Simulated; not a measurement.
# SBeF3P, PBE: a self-consistent calculation at fixed positions

Program: an electronic-structure code (development build), plane waves with its own PAW datasets. The cell is a crystal's, with a point defect. It was generated, and needn't be a real material.

## Input

Lengths are in Å, energies in eV and positions fractional. Keys for the starting density, mixing and convergence are left out.

```yaml
crystal:
  lattice:
    - [0.036691, 5.097551, -0.10858]
    - [4.957636, 0.036691, -0.054563]
    - [2.539088, 2.650551, -4.040768]
  atoms:
    - { symbol: S, position: [0.017998, 0.027238, 0.954683] }
    - { symbol: Be, position: [0.726033, 0.233385, 0.479415] }
    - { symbol: F, position: [0.329037, 0.985433, 0.769932] }
    - { symbol: F, position: [0.970925, 0.131746, 0.23918] }
    - { symbol: F, position: [0.889554, 0.226963, 0.748156] }
    - { symbol: P, position: [0.767395, 0.598326, 0.263897] }
kpoints:
  mp_grid: { grid: [4, 4, 5], shift: [0.0, 0.0, 0.5] }
magnetization:
  spin_polarized: false
scf:
  occupations: { method: fermi_dirac }
  lower_state_search: "off"
hamiltonian:
  pseudopotentials: { kind: paw }
  xc: pbe
basis:
  ecutwfc: 420
```

## Result

- Free energy: -4164.4120 eV per cell, -694.0687 eV per atom (its zero depends on the PAW datasets)
- Energy extrapolated to zero smearing: -4164.4117 eV per cell
- Valence electrons: 34
- k-points at the start of the run: 42
- Spin: not polarised

Electrons near each atom are the smooth valence density's integral over a sphere (radii in Å: S 1.32, Be 1.31, F 0.96, P 1.39). The spheres may overlap, only waves up to 11 Å⁻¹ are summed, and the values aren't ionic charges.

| Atom | Electrons |
|---|---|
| S 1 | 8.54 |
| Be 2 | 3.79 |
| F 3 | 6.99 |
| F 4 | 6.84 |
| F 5 | 6.88 |
| P 6 | 5.48 |

Long-wave Fourier components of the smooth valence density, as its integral over the cell times exp(-iG·r), in electrons:

| h k l | d, Å | Re | Im |
|---|---|---|---|
| 1 0 1 | 4.367 | 9.80 | -5.89 |
| 0 1 1 | 4.241 | 7.49 | 6.16 |
| 1 0 0 | 4.203 | 11.8 | 3.28 |
| 0 1 0 | 4.161 | 11.9 | -9.72 |
| 0 0 1 | 3.956 | 3.30 | 3.66 |
| 1 1 1 | 3.577 | 6.12 | -1.88 |
| 1 -1 0 | 3.528 | 0.50 | 3.05 |
| 1 1 2 | 2.715 | -1.66 | 11.5 |
| 1 -1 1 | 2.652 | 4.91 | -8.02 |
| 1 -1 -1 | 2.615 | -0.81 | 7.98 |
| 1 1 0 | 2.596 | 6.83 | -12.3 |
| 2 0 1 | 2.547 | -4.61 | -4.44 |
| 0 2 1 | 2.478 | -2.91 | -0.21 |
| 1 0 2 | 2.383 | -3.88 | -1.14 |

This state isn't known to be the ground state.
